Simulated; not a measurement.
# YbNi2Si2, PBE: a self-consistent calculation at fixed positions

Program: an electronic-structure code (development build), plane waves with its own PAW datasets. The cell is a known structure type with other elements put in, then strained and with its atoms displaced. It was generated, and needn't be a real material.

## Input

Lengths are in Å, energies in eV and positions fractional. Keys for the starting density, mixing and convergence are left out.

```yaml
crystal:
  lattice:
    - [-0.017577, 3.954599, 0.021228]
    - [3.978181, -0.017577, -0.005507]
    - [1.9869, 1.943079, -4.590313]
  atoms:
    - { symbol: Yb, position: [0.015377, 0.036274, 0.004167] }
    - { symbol: Ni, position: [0.75839, 0.23342, 0.498886] }
    - { symbol: Ni, position: [0.239561, 0.733422, 0.531656] }
    - { symbol: Si, position: [0.403518, 0.410684, 0.291621] }
    - { symbol: Si, position: [0.646, 0.632599, 0.728361] }
kpoints:
  mp_grid: { grid: [5, 5, 4], shift: [0.5, 0.5, 0.5] }
magnetization:
  spin_polarized: true
scf:
  occupations: { method: fermi_dirac }
hamiltonian:
  pseudopotentials: { kind: paw }
  xc: pbe
basis:
  ecutwfc: 420
```

## Result

- Free energy: -26749.0081 eV per cell, -5349.8016 eV per atom (its zero depends on the PAW datasets)
- Energy extrapolated to zero smearing: -26748.9127 eV per cell
- Valence electrons: 68
- k-points at the start of the run: 50
- Spin: collinear, with every site's spin moment under 0.01 μB

Electrons near each atom are the smooth valence density's integral over a sphere (radii in Å: Yb 1.40, Ni 1.38, Si 1.40). The spheres may overlap, only waves up to 11 Å⁻¹ are summed, and the values aren't ionic charges.

| Atom | Electrons |
|---|---|
| Yb 1 | 22.13 |
| Ni 2 | 18.28 |
| Ni 3 | 18.31 |
| Si 4 | 4.05 |
| Si 5 | 3.98 |

Long-wave Fourier components of the smooth valence density, as its integral over the cell times exp(-iG·r), in electrons:

| h k l | d, Å | Re | Im |
|---|---|---|---|
| 0 0 1 | 4.598 | -12.4 | 2.56 |
| 0 1 1 | 3.655 | 13.0 | -4.30 |
| 0 1 0 | 3.647 | 15.1 | -3.77 |
| 1 0 0 | 3.647 | 17.4 | -1.35 |
| 1 0 1 | 3.618 | 17.6 | -1.95 |
| 1 -1 0 | 2.817 | -8.86 | 4.62 |
| 1 1 1 | 2.792 | -10.0 | -6.43 |
| 1 0 -1 | 2.436 | 11.1 | -1.49 |
| 0 1 2 | 2.431 | 19.4 | -4.61 |
| 0 1 -1 | 2.425 | 17.1 | -2.40 |
| 1 -1 -1 | 2.412 | 37.4 | 2.13 |
| 1 0 2 | 2.410 | 11.3 | -1.70 |
| 1 1 0 | 2.393 | 37.1 | -1.79 |
| 1 -1 1 | 2.392 | 37.2 | -3.13 |

This state isn't known to be the ground state.
